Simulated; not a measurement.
# LaI2, r2SCAN: a self-consistent calculation at fixed positions

Program: an electronic-structure code (development build), plane waves with its own PAW datasets. The cell is a known structure type with other elements put in, at an estimated volume. It was generated, and needn't be a real material.

## Input

Lengths are in Å, energies in eV and positions fractional. Keys for the starting density, mixing and convergence are left out.

```yaml
crystal:
  lattice:
    - [0.0, 3.715988, 3.715988]
    - [3.715988, 0.0, 3.715988]
    - [3.715988, 3.715988, 0.0]
  atoms:
    - { symbol: La, position: [0.0, 0.0, 0.0] }
    - { symbol: I, position: [0.25, 0.25, 0.25] }
    - { symbol: I, position: [0.75, 0.75, 0.75] }
kpoints:
  mp_grid: { grid: [4, 4, 4], shift: [0.0, 0.0, 0.0] }
magnetization:
  spin_polarized: false
scf:
  occupations: { method: methfessel_paxton, width: 0.0686 }
  lower_state_search: "off"
hamiltonian:
  pseudopotentials: { kind: paw }
  xc: r2scan
basis:
  ecutwfc: 500
```

## Result

- Free energy: -21324.4984 eV per cell, -7108.1661 eV per atom (its zero depends on the PAW datasets)
- Energy extrapolated to zero smearing: -21324.4971 eV per cell
- Valence electrons: 45
- k-points at the start of the run: 8
- Spin: not polarised

Electrons near each atom are the smooth valence density's integral over a sphere (radii in Å: La 1.40, I 1.40). The spheres may overlap, only waves up to 11 Å⁻¹ are summed, and the values aren't ionic charges.

| Atom | Electrons |
|---|---|
| La 1 | 8.23 |
| I 2 | 15.22 |
| I 3 | 15.22 |

Long-wave Fourier components of the smooth valence density, as its integral over the cell times exp(-iG·r), in electrons:

| h k l | d, Å | Re | Im |
|---|---|---|---|
| 0 0 1 | 4.291 | 6.32 | 0.00 |
| 0 1 0 | 4.291 | 6.32 | 0.00 |
| 1 0 0 | 4.291 | 6.32 | 0.00 |
| 1 1 1 | 4.291 | 6.32 | 0.00 |
| 0 1 1 | 3.716 | -18.4 | 0.00 |
| 1 0 1 | 3.716 | -18.4 | 0.00 |
| 1 1 0 | 3.716 | -18.4 | 0.00 |
| 0 1 -1 | 2.628 | 21.0 | 0.00 |
| 1 0 -1 | 2.628 | 21.0 | 0.00 |
| 1 1 2 | 2.628 | 21.0 | 0.00 |
| 1 -1 0 | 2.628 | 21.0 | 0.00 |
| 1 2 1 | 2.628 | 21.0 | 0.00 |
| 2 1 1 | 2.628 | 21.0 | 0.00 |
| 0 1 2 | 2.241 | 2.04 | 0.00 |

This state isn't known to be the ground state.
